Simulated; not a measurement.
# Bi2YIO4Tl, r2SCAN: a self-consistent calculation at fixed positions

Program: an electronic-structure code (development build), plane waves with its own PAW datasets. The cell is a crystal's, with a point defect. It was generated, and needn't be a real material.

## Input

Lengths are in Å, energies in eV and positions fractional. Keys for the starting density, mixing and convergence are left out.

```yaml
crystal:
  lattice:
    - [4.292752, -0.050516, -0.001979]
    - [-0.050516, 4.093639, -0.069447]
    - [-0.004851, -0.170193, 10.520206]
  atoms:
    - { symbol: Bi, position: [0.480449, 0.482579, 0.740249] }
    - { symbol: Bi, position: [0.499064, 0.500893, 0.2817] }
    - { symbol: "Y", position: [0.016082, 0.014947, 0.989718] }
    - { symbol: I, position: [0.984957, 0.00485, 0.497773] }
    - { symbol: O, position: [0.494905, 0.014693, 0.876132] }
    - { symbol: O, position: [0.013148, 0.511717, 0.859107] }
    - { symbol: O, position: [0.491244, 0.000259, 0.153742] }
    - { symbol: O, position: [0.026555, 0.487373, 0.153996] }
    - { symbol: Tl, position: [0.026392, 0.112006, 0.712146] }
kpoints:
  mp_grid: { grid: [4, 5, 2], shift: [0.0, 0.0, 0.0] }
magnetization:
  spin_polarized: false
scf:
  occupations: { method: methfessel_paxton, width: 0.0375 }
  lower_state_search: "off"
hamiltonian:
  pseudopotentials: { kind: paw }
  xc: r2scan
total_charge: -1
basis:
  ecutwfc: 500
```

## Result

- Free energy: -49927.8002 eV per cell, -5547.5334 eV per atom (its zero depends on the PAW datasets)
- Energy extrapolated to zero smearing: -49927.8002 eV per cell
- Valence electrons: 96
- k-points at the start of the run: 22
- Spin: not polarised

Electrons near each atom are the smooth valence density's integral over a sphere (radii in Å: Bi 1.40, Y 1.40, I 1.40, O 0.95, Tl 1.40). The spheres may overlap, only waves up to 11 Å⁻¹ are summed, and the values aren't ionic charges.

| Atom | Electrons |
|---|---|
| Bi 1 | 12.99 |
| Bi 2 | 12.52 |
| Y 3 | 8.68 |
| I 4 | 15.46 |
| O 5 | 5.64 |
| O 6 | 5.71 |
| O 7 | 5.53 |
| O 8 | 5.54 |
| Tl 9 | 12.07 |

Long-wave Fourier components of the smooth valence density, as its integral over the cell times exp(-iG·r), in electrons:

| h k l | d, Å | Re | Im |
|---|---|---|---|
| 0 0 1 | 10.516 | 2.14 | 11.6 |
| 0 0 2 | 5.258 | -14.6 | 0.37 |
| 1 0 0 | 4.292 | 8.14 | -4.18 |
| 0 1 0 | 4.091 | 6.20 | -8.42 |
| 1 0 -1 | 3.976 | -7.63 | -11.3 |
| 1 0 1 | 3.971 | -3.33 | 6.37 |
| 0 1 -1 | 3.856 | -10.4 | -5.31 |
| 0 1 1 | 3.771 | 2.05 | 6.77 |
| 0 0 3 | 3.505 | -10.8 | -3.39 |
| 1 0 -2 | 3.327 | 26.6 | 7.85 |
| 1 0 2 | 3.322 | 24.3 | -1.65 |
| 0 1 -2 | 3.282 | 31.3 | 8.21 |
| 0 1 2 | 3.178 | 25.4 | 0.58 |
| 1 -1 0 | 2.998 | 18.8 | 5.27 |

This state isn't known to be the ground state.
